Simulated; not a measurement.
# Ir4Dy4Si4, r2SCAN: a self-consistent calculation at fixed positions

Program: an electronic-structure code (development build), plane waves with its own PAW datasets. The cell is strained, with displaced atoms. It was generated, and needn't be a real material.

## Input

Lengths are in Å, energies in eV and positions fractional. Keys for the starting density, mixing and convergence are left out.

```yaml
crystal:
  lattice:
    - [6.798264, 0.031978, -0.008885]
    - [0.01967, 4.167027, 0.01581]
    - [-0.009695, 0.028048, 7.444511]
  atoms:
    - { symbol: Ir, position: [0.155792, 0.278212, 0.067946] }
    - { symbol: Ir, position: [0.346389, 0.720131, 0.551782] }
    - { symbol: Ir, position: [0.664789, 0.259456, 0.409263] }
    - { symbol: Ir, position: [0.830919, 0.770936, 0.921981] }
    - { symbol: Dy, position: [0.999674, 0.244822, 0.673845] }
    - { symbol: Dy, position: [0.500072, 0.754183, 0.183597] }
    - { symbol: Dy, position: [0.507743, 0.234747, 0.81558] }
    - { symbol: Dy, position: [0.984939, 0.718719, 0.309834] }
    - { symbol: Si, position: [0.266874, 0.261629, 0.363538] }
    - { symbol: Si, position: [0.233641, 0.758915, 0.866285] }
    - { symbol: Si, position: [0.758069, 0.218229, 0.132763] }
    - { symbol: Si, position: [0.718126, 0.732431, 0.629351] }
kpoints:
  mp_grid: { grid: [3, 4, 3], shift: [0.5, 0.5, 0.0] }
magnetization:
  spin_polarized: false
scf:
  occupations: { method: fermi_dirac, width: 0.1368 }
  lower_state_search: standard
hamiltonian:
  pseudopotentials: { kind: paw }
  xc: r2scan
basis:
  ecutwfc: 500
```

## Result

- Free energy: -92815.6355 eV per cell, -7734.6363 eV per atom (its zero depends on the PAW datasets)
- Energy extrapolated to zero smearing: -92814.7741 eV per cell
- Valence electrons: 164
- k-points at the start of the run: 18
- Spin: not polarised

Electrons near each atom are the smooth valence density's integral over a sphere (radii in Å: Ir 1.40, Dy 1.40, Si 1.40). The spheres may overlap, only waves up to 11 Å⁻¹ are summed, and the values aren't ionic charges.

| Atom | Electrons |
|---|---|
| Ir 1 | 16.11 |
| Ir 2 | 16.11 |
| Ir 3 | 16.26 |
| Ir 4 | 16.14 |
| Dy 5 | 17.97 |
| Dy 6 | 18.07 |
| Dy 7 | 18.00 |
| Dy 8 | 18.03 |
| Si 9 | 3.79 |
| Si 10 | 3.57 |
| Si 11 | 4.04 |
| Si 12 | 3.77 |

Long-wave Fourier components of the smooth valence density, as its integral over the cell times exp(-iG·r), in electrons:

| h k l | d, Å | Re | Im |
|---|---|---|---|
| 0 0 1 | 7.444 | -0.34 | -3.38 |
| 1 0 0 | 6.798 | -1.08 | 3.83 |
| 1 0 -1 | 5.027 | 0.07 | 0.14 |
| 1 0 1 | 5.013 | 0.75 | 1.24 |
| 0 1 0 | 4.167 | -4.22 | -0.29 |
| 0 0 2 | 3.722 | -10.3 | 2.49 |
| 0 1 1 | 3.648 | 30.6 | 5.14 |
| 0 1 -1 | 3.624 | -22.1 | -4.82 |
| 1 1 0 | 3.568 | -3.56 | 2.41 |
| 1 -1 0 | 3.538 | -1.98 | 6.08 |
| 2 0 0 | 3.399 | 29.1 | 0.65 |
| 1 0 -2 | 3.268 | 24.9 | -2.16 |
| 1 0 2 | 3.261 | -24.2 | -8.14 |
| 1 1 1 | 3.224 | -30.4 | 5.16 |

This state isn't known to be the ground state.
